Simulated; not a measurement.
# Gd2Ru4Tl2C2, PBE: a self-consistent calculation at fixed positions

Program: an electronic-structure code (development build), plane waves with its own PAW datasets. The cell is a known structure type with other elements put in, then strained and with its atoms displaced. It was generated, and needn't be a real material.

## Input

Lengths are in Å, energies in eV and positions fractional. Keys for the starting density, mixing and convergence are left out.

```yaml
crystal:
  lattice:
    - [4.126457, 0.001023, -0.039531]
    - [2.06175, -6.024937, -0.098102]
    - [0.073871, -0.101302, -7.663214]
  atoms:
    - { symbol: Gd, position: [0.037117, 0.896352, 0.752485] }
    - { symbol: Gd, position: [0.983307, 0.088834, 0.246464] }
    - { symbol: Ru, position: [0.660005, 0.666071, 0.435627] }
    - { symbol: Ru, position: [0.325072, 0.348918, 0.932492] }
    - { symbol: Ru, position: [0.341156, 0.336304, 0.561289] }
    - { symbol: Ru, position: [0.646239, 0.672502, 0.072658] }
    - { symbol: Tl, position: [0.787041, 0.455426, 0.748431] }
    - { symbol: Tl, position: [0.224304, 0.548405, 0.243797] }
    - { symbol: C, position: [0.492686, 0.000311, 0.000302] }
    - { symbol: C, position: [0.502941, 0.982762, 0.505027] }
kpoints:
  mp_grid: { grid: [5, 3, 3], shift: [0.5, 0.0, 0.0] }
magnetization:
  spin_polarized: false
scf:
  occupations: { method: fermi_dirac }
  lower_state_search: "off"
hamiltonian:
  pseudopotentials: { kind: paw }
  xc: pbe
basis:
  ecutwfc: 420
```

## Result

- Free energy: -65551.8181 eV per cell, -6555.1818 eV per atom (its zero depends on the PAW datasets)
- Energy extrapolated to zero smearing: -65550.8387 eV per cell
- Valence electrons: 134
- k-points at the start of the run: 23
- Spin: not polarised

Electrons near each atom are the smooth valence density's integral over a sphere (radii in Å: Gd 1.40, Ru 1.40, Tl 1.40, C 1.06). The spheres may overlap, only waves up to 11 Å⁻¹ are summed, and the values aren't ionic charges.

| Atom | Electrons |
|---|---|
| Gd 1 | 15.72 |
| Gd 2 | 15.72 |
| Ru 3 | 15.24 |
| Ru 4 | 15.15 |
| Ru 5 | 15.08 |
| Ru 6 | 15.25 |
| Tl 7 | 11.76 |
| Tl 8 | 11.80 |
| C 9 | 3.53 |
| C 10 | 3.54 |

Long-wave Fourier components of the smooth valence density, as its integral over the cell times exp(-iG·r), in electrons:

| h k l | d, Å | Re | Im |
|---|---|---|---|
| 0 0 1 | 7.660 | 0.41 | -0.57 |
| 0 1 0 | 6.024 | -17.7 | 2.88 |
| 0 1 1 | 4.797 | 7.80 | -0.69 |
| 0 1 -1 | 4.676 | -7.60 | 1.53 |
| 1 0 0 | 3.904 | -2.60 | -2.94 |
| 1 1 0 | 3.902 | -2.09 | -0.97 |
| 0 0 2 | 3.830 | -5.37 | -1.37 |
| 1 1 1 | 3.515 | -9.12 | -0.32 |
| 1 0 1 | 3.492 | 4.01 | -0.43 |
| 1 0 -1 | 3.465 | -2.30 | -2.79 |
| 1 1 -1 | 3.440 | 10.7 | 0.75 |
| 0 1 2 | 3.271 | -12.9 | -1.29 |
| 0 1 -2 | 3.194 | -13.9 | -0.57 |
| 0 2 0 | 3.012 | 5.55 | 2.24 |

This state isn't known to be the ground state.
